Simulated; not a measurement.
# F2Pd6, PBEsol: a self-consistent calculation at fixed positions

Program: an electronic-structure code (development build), plane waves with its own PAW datasets. The cell is a known structure type with other elements put in, then strained and with its atoms displaced. It was generated, and needn't be a real material.

## Input

Lengths are in Å, energies in eV and positions fractional. Keys for the starting density, mixing and convergence are left out.

```yaml
crystal:
  lattice:
    - [5.549451, 0.031464, -0.047655]
    - [-2.747477, 4.765015, -0.090805]
    - [-0.038016, -0.105592, 4.409154]
  atoms:
    - { symbol: F, position: [0.331479, 0.677154, 0.260993] }
    - { symbol: F, position: [0.66096, 0.336395, 0.744855] }
    - { symbol: Pd, position: [0.833466, 0.66184, 0.257554] }
    - { symbol: Pd, position: [0.154624, 0.831685, 0.759445] }
    - { symbol: Pd, position: [0.327173, 0.1671, 0.237647] }
    - { symbol: Pd, position: [0.188773, 0.350125, 0.734998] }
    - { symbol: Pd, position: [0.840806, 0.158375, 0.251697] }
    - { symbol: Pd, position: [0.676394, 0.851316, 0.761642] }
kpoints:
  mp_grid: { grid: [4, 4, 4], shift: [0.0, 0.0, 0.5] }
magnetization:
  spin_polarized: false
scf:
  occupations: { method: methfessel_paxton, width: 0.0335 }
  lower_state_search: "off"
hamiltonian:
  pseudopotentials: { kind: paw }
  xc: pbesol
basis:
  ecutwfc: 420
```

## Result

- Free energy: -43034.0644 eV per cell, -5379.2580 eV per atom (its zero depends on the PAW datasets)
- Energy extrapolated to zero smearing: -43034.0642 eV per cell
- Valence electrons: 122
- k-points at the start of the run: 32
- Spin: not polarised

Electrons near each atom are the smooth valence density's integral over a sphere (radii in Å: F 0.96, Pd 1.40). The spheres may overlap, only waves up to 11 Å⁻¹ are summed, and the values aren't ionic charges.

| Atom | Electrons |
|---|---|
| F 1 | 6.56 |
| F 2 | 6.56 |
| Pd 3 | 17.14 |
| Pd 4 | 17.16 |
| Pd 5 | 17.16 |
| Pd 6 | 17.14 |
| Pd 7 | 17.17 |
| Pd 8 | 17.16 |

Long-wave Fourier components of the smooth valence density, as its integral over the cell times exp(-iG·r), in electrons:

| h k l | d, Å | Re | Im |
|---|---|---|---|
| 1 0 0 | 4.821 | 9.57 | -0.68 |
| 0 1 0 | 4.776 | 9.10 | 0.42 |
| 1 -1 0 | 4.776 | 10.6 | 0.00 |
| 0 0 1 | 4.405 | 0.22 | -0.06 |
| 0 1 -1 | 3.318 | 14.0 | 1.56 |
| 1 0 -1 | 3.316 | -12.0 | 1.28 |
| 1 -1 1 | 3.253 | -10.5 | -1.48 |
| 1 -1 -1 | 3.223 | 10.5 | -1.33 |
| 1 0 1 | 3.191 | 9.75 | -1.25 |
| 0 1 1 | 3.164 | -8.41 | 0.23 |
| 1 1 0 | 2.775 | -10.8 | 4.59 |
| 2 -1 0 | 2.774 | -11.2 | -2.00 |
| 1 -2 0 | 2.749 | -11.2 | 4.27 |
| 2 0 0 | 2.410 | -34.4 | 1.44 |

This state isn't known to be the ground state.
